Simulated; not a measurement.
# Nb2Br4Se3S, a composed functional: a self-consistent calculation at fixed positions

Program: an electronic-structure code (development build), plane waves with its own PAW datasets. The cell is a crystal's, with a point defect. It was generated, and needn't be a real material.

## Input

Lengths are in Å, energies in eV and positions fractional. Keys for the starting density, mixing and convergence are left out.

```yaml
crystal:
  lattice:
    - [6.679984, 0.106346, 0.138208]
    - [3.246792, -5.567217, 0.065033]
    - [2.503382, 0.037441, -6.471557]
  atoms:
    - { symbol: Nb, position: [0.143613, 0.730991, 0.995202] }
    - { symbol: Nb, position: [0.869035, 0.269968, 0.98946] }
    - { symbol: Br, position: [0.979533, 0.582187, 0.772979] }
    - { symbol: Br, position: [0.437123, 0.578223, 0.232527] }
    - { symbol: Br, position: [0.015446, 0.407811, 0.230187] }
    - { symbol: Br, position: [0.569764, 0.417641, 0.761236] }
    - { symbol: Se, position: [0.838611, 0.007951, 0.340003] }
    - { symbol: S, position: [0.14434, 0.992752, 0.669463] }
    - { symbol: Se, position: [0.655723, 0.991682, 0.136106] }
    - { symbol: Se, position: [0.350138, 0.99693, 0.872643] }
kpoints:
  mp_grid: { grid: [3, 3, 3], shift: [0.5, 0.0, 0.5] }
magnetization:
  spin_polarized: false
scf:
  occupations: { method: fermi_dirac }
  lower_state_search: "off"
hamiltonian:
  pseudopotentials: { kind: paw }
  xc: { exchange: r2scan, correlation: pbe }
total_charge: -2
basis:
  ecutwfc: 500
```

## Result

- Free energy: -37625.5943 eV per cell, -3762.5594 eV per atom (its zero depends on the PAW datasets)
- Energy extrapolated to zero smearing: -37625.5067 eV per cell
- Valence electrons: 110
- k-points at the start of the run: 14
- Spin: not polarised

Electrons near each atom are the smooth valence density's integral over a sphere (radii in Å: Nb 1.40, Br 1.40, Se 1.40, S 1.32). The spheres may overlap, only waves up to 11 Å⁻¹ are summed, and the values aren't ionic charges.

| Atom | Electrons |
|---|---|
| Nb 1 | 11.40 |
| Nb 2 | 11.43 |
| Br 3 | 6.32 |
| Br 4 | 6.26 |
| Br 5 | 6.29 |
| Br 6 | 6.28 |
| Se 7 | 15.32 |
| S 8 | 5.47 |
| Se 9 | 15.35 |
| Se 10 | 15.30 |

Long-wave Fourier components of the smooth valence density, as its integral over the cell times exp(-iG·r), in electrons:

| h k l | d, Å | Re | Im |
|---|---|---|---|
| 0 0 1 | 6.522 | 34.1 | -7.33 |
| 0 1 0 | 5.618 | 25.9 | 0.11 |
| 1 0 0 | 5.553 | 8.59 | 8.33 |
| 1 1 0 | 5.410 | 9.44 | 6.47 |
| 1 0 1 | 5.046 | 21.6 | -8.40 |
| 1 1 1 | 4.939 | 20.5 | -8.61 |
| 0 1 1 | 4.258 | 4.47 | -7.11 |
| 0 1 -1 | 4.256 | 5.20 | 9.06 |
| 1 0 -1 | 3.712 | -24.6 | -1.89 |
| 1 1 -1 | 3.667 | -25.3 | -2.17 |
| 2 1 1 | 3.303 | 2.26 | -0.93 |
| 1 0 2 | 3.277 | 13.6 | 0.22 |
| 0 0 2 | 3.261 | -6.63 | 9.18 |
| 1 -1 0 | 3.261 | -18.8 | 8.62 |

This state isn't known to be the ground state.
